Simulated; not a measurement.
# Cd2Br4Ga8H8Sr4, LDA: a self-consistent calculation at fixed positions

Program: an electronic-structure code (development build), plane waves with its own PAW datasets. The cell is a stack of two films. It was generated, and needn't be a real material.

## Input

Lengths are in Å, energies in eV and positions fractional. Keys for the starting density, mixing and convergence are left out.

```yaml
crystal:
  lattice:
    - [7.955378, 0.154336, -0.117028]
    - [-0.088205, -4.155239, -0.005892]
    - [-0.228687, 0.020145, 14.151089]
  atoms:
    - { symbol: Cd, position: [0.164248, 0.144049, 0.084854] }
    - { symbol: Cd, position: [0.891573, 0.644815, 0.254296] }
    - { symbol: Br, position: [0.902547, 0.63633, 0.086326] }
    - { symbol: Br, position: [0.634461, 0.126393, 0.259039] }
    - { symbol: Br, position: [0.413656, 0.638891, 0.08879] }
    - { symbol: Br, position: [0.136632, 0.146153, 0.258107] }
    - { symbol: Ga, position: [0.325418, 0.350728, 0.434562] }
    - { symbol: Ga, position: [0.833417, 0.345866, 0.588993] }
    - { symbol: Ga, position: [0.337342, 0.347047, 0.75282] }
    - { symbol: Ga, position: [0.839642, 0.344061, 0.908749] }
    - { symbol: Ga, position: [0.662467, 0.422491, 0.431551] }
    - { symbol: Ga, position: [0.169525, 0.420453, 0.588253] }
    - { symbol: Ga, position: [0.670152, 0.402799, 0.747852] }
    - { symbol: Ga, position: [0.165528, 0.402373, 0.90358] }
    - { symbol: H, position: [0.330069, 0.993977, 0.428006] }
    - { symbol: H, position: [0.832706, 0.990978, 0.595623] }
    - { symbol: H, position: [0.334012, 0.996545, 0.747745] }
    - { symbol: H, position: [0.828429, 0.995635, 0.911623] }
    - { symbol: H, position: [0.656013, 0.774972, 0.434578] }
    - { symbol: H, position: [0.165016, 0.772669, 0.592075] }
    - { symbol: H, position: [0.666317, 0.782694, 0.747415] }
    - { symbol: H, position: [0.152441, 0.770025, 0.910056] }
    - { symbol: Sr, position: [0.997071, 0.887395, 0.431464] }
    - { symbol: Sr, position: [0.492273, 0.904564, 0.59308] }
    - { symbol: Sr, position: [0.994321, 0.897151, 0.751096] }
    - { symbol: Sr, position: [0.501614, 0.89782, 0.901963] }
kpoints:
  mp_grid: { grid: [3, 4, 2], shift: [0.5, 0.0, 0.0] }
magnetization:
  spin_polarized: false
scf:
  occupations: { method: fermi_dirac }
  lower_state_search: "off"
hamiltonian:
  pseudopotentials: { kind: paw }
  xc: lda
basis:
  ecutwfc: 420
```

## Result

- Free energy: -70576.0856 eV per cell, -2714.4648 eV per atom (its zero depends on the PAW datasets)
- Energy extrapolated to zero smearing: -70575.9826 eV per cell
- Valence electrons: 220
- k-points at the start of the run: 14
- Spin: not polarised

Electrons near each atom are the smooth valence density's integral over a sphere (radii in Å: Cd 1.40, Br 1.40, Ga 1.40, H 0.66, Sr 1.40). The spheres may overlap, only waves up to 11 Å⁻¹ are summed, and the values aren't ionic charges.

| Atom | Electrons |
|---|---|
| Cd 1 | 18.74 |
| Cd 2 | 18.89 |
| Br 3 | 6.16 |
| Br 4 | 6.01 |
| Br 5 | 6.05 |
| Br 6 | 6.17 |
| Ga 7 | 12.22 |
| Ga 8 | 12.36 |
| Ga 9 | 12.42 |
| Ga 10 | 12.29 |
| Ga 11 | 12.24 |
| Ga 12 | 12.39 |
| Ga 13 | 12.29 |
| Ga 14 | 12.30 |
| H 15 | 0.70 |
| H 16 | 0.72 |
| H 17 | 0.73 |
| H 18 | 0.73 |
| H 19 | 0.71 |
| H 20 | 0.73 |
| H 21 | 0.68 |
| H 22 | 0.68 |
| Sr 23 | 8.12 |
| Sr 24 | 8.06 |
| Sr 25 | 8.06 |
| Sr 26 | 8.06 |

Long-wave Fourier components of the smooth valence density, as its integral over the cell times exp(-iG·r), in electrons:

| h k l | d, Å | Re | Im |
|---|---|---|---|
| 0 0 1 | 14.146 | -7.14 | 12.4 |
| 1 0 0 | 7.947 | 24.3 | -4.30 |
| 0 0 2 | 7.073 | -0.20 | 2.13 |
| 1 0 -1 | 7.022 | 8.51 | 3.75 |
| 1 0 1 | 6.839 | 15.8 | -29.6 |
| 1 0 -2 | 5.367 | 10.5 | -9.33 |
| 1 0 2 | 5.204 | -15.0 | -27.9 |
| 0 0 3 | 4.715 | -10.3 | 0.30 |
| 0 1 0 | 4.153 | -36.1 | -37.9 |
| 1 0 -3 | 4.112 | 24.7 | -21.0 |
| 1 0 3 | 4.001 | -20.3 | 28.2 |
| 0 1 -1 | 3.989 | -6.99 | 14.0 |
| 0 1 1 | 3.981 | 33.5 | -10.0 |
| 2 0 0 | 3.974 | -21.9 | 2.07 |

This state isn't known to be the ground state.
